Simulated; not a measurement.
# Al2Cu2O4, PBE: a self-consistent calculation at fixed positions

Program: an electronic-structure code (development build), plane waves with its own PAW datasets. The cell is a crystal's, with a point defect. It was generated, and needn't be a real material.

## Input

Lengths are in Å, energies in eV and positions fractional. Keys for the starting density, mixing and convergence are left out.

```yaml
crystal:
  lattice:
    - [1.437269, 2.477326, -0.006043]
    - [-1.440336, 2.479096, -0.029495]
    - [0.092665, -0.081073, 11.492237]
  atoms:
    - { symbol: Al, position: [0.336491, 0.33894, 0.24043] }
    - { symbol: Cu, position: [0.664982, 0.624232, 0.769593] }
    - { symbol: Al, position: [0.996134, 0.968314, 0.999371] }
    - { symbol: Cu, position: [0.979553, 0.979236, 0.507584] }
    - { symbol: O, position: [0.358537, 0.3285, 0.085807] }
    - { symbol: O, position: [0.778111, 0.603946, 0.581144] }
    - { symbol: O, position: [0.279792, 0.363871, 0.417358] }
    - { symbol: O, position: [0.638682, 0.712374, 0.923065] }
kpoints:
  mp_grid: { grid: [7, 7, 2], shift: [0.0, 0.5, 0.5] }
magnetization:
  spin_polarized: false
scf:
  occupations: { method: fermi_dirac }
  lower_state_search: "off"
hamiltonian:
  pseudopotentials: { kind: paw }
  xc: pbe
basis:
  ecutwfc: 420
```

## Result

- Free energy: -16594.3347 eV per cell, -2074.2918 eV per atom (its zero depends on the PAW datasets)
- Energy extrapolated to zero smearing: -16594.2855 eV per cell
- Valence electrons: 68
- k-points at the start of the run: 49
- Spin: not polarised

Electrons near each atom are the smooth valence density's integral over a sphere (radii in Å: Al 1.40, Cu 1.40, O 0.95). The spheres may overlap, only waves up to 11 Å⁻¹ are summed, and the values aren't ionic charges.

| Atom | Electrons |
|---|---|
| Al 1 | 2.70 |
| Cu 2 | 18.73 |
| Al 3 | 4.19 |
| Cu 4 | 20.34 |
| O 5 | 5.93 |
| O 6 | 5.77 |
| O 7 | 5.69 |
| O 8 | 5.96 |

Long-wave Fourier components of the smooth valence density, as its integral over the cell times exp(-iG·r), in electrons:

| h k l | d, Å | Re | Im |
|---|---|---|---|
| 0 0 1 | 11.490 | -13.5 | 16.3 |
| 0 0 2 | 5.745 | 11.8 | 2.13 |
| 0 0 3 | 3.830 | -20.4 | -11.6 |
| 0 0 4 | 2.873 | 19.3 | -8.96 |
| 0 1 0 | 2.490 | -4.63 | 10.7 |
| 1 0 0 | 2.487 | 1.27 | 12.9 |
| 1 1 0 | 2.478 | 0.47 | -8.39 |
| 0 1 -1 | 2.444 | 3.81 | 8.59 |
| 1 0 1 | 2.434 | -35.5 | -5.40 |
| 1 1 -1 | 2.429 | -30.0 | -1.80 |
| 1 0 -1 | 2.428 | -0.01 | 4.91 |
| 0 1 1 | 2.422 | -26.6 | -7.87 |
| 1 1 1 | 2.415 | 6.66 | -7.85 |
| 0 1 -2 | 2.302 | 20.7 | -4.54 |

This state isn't known to be the ground state.
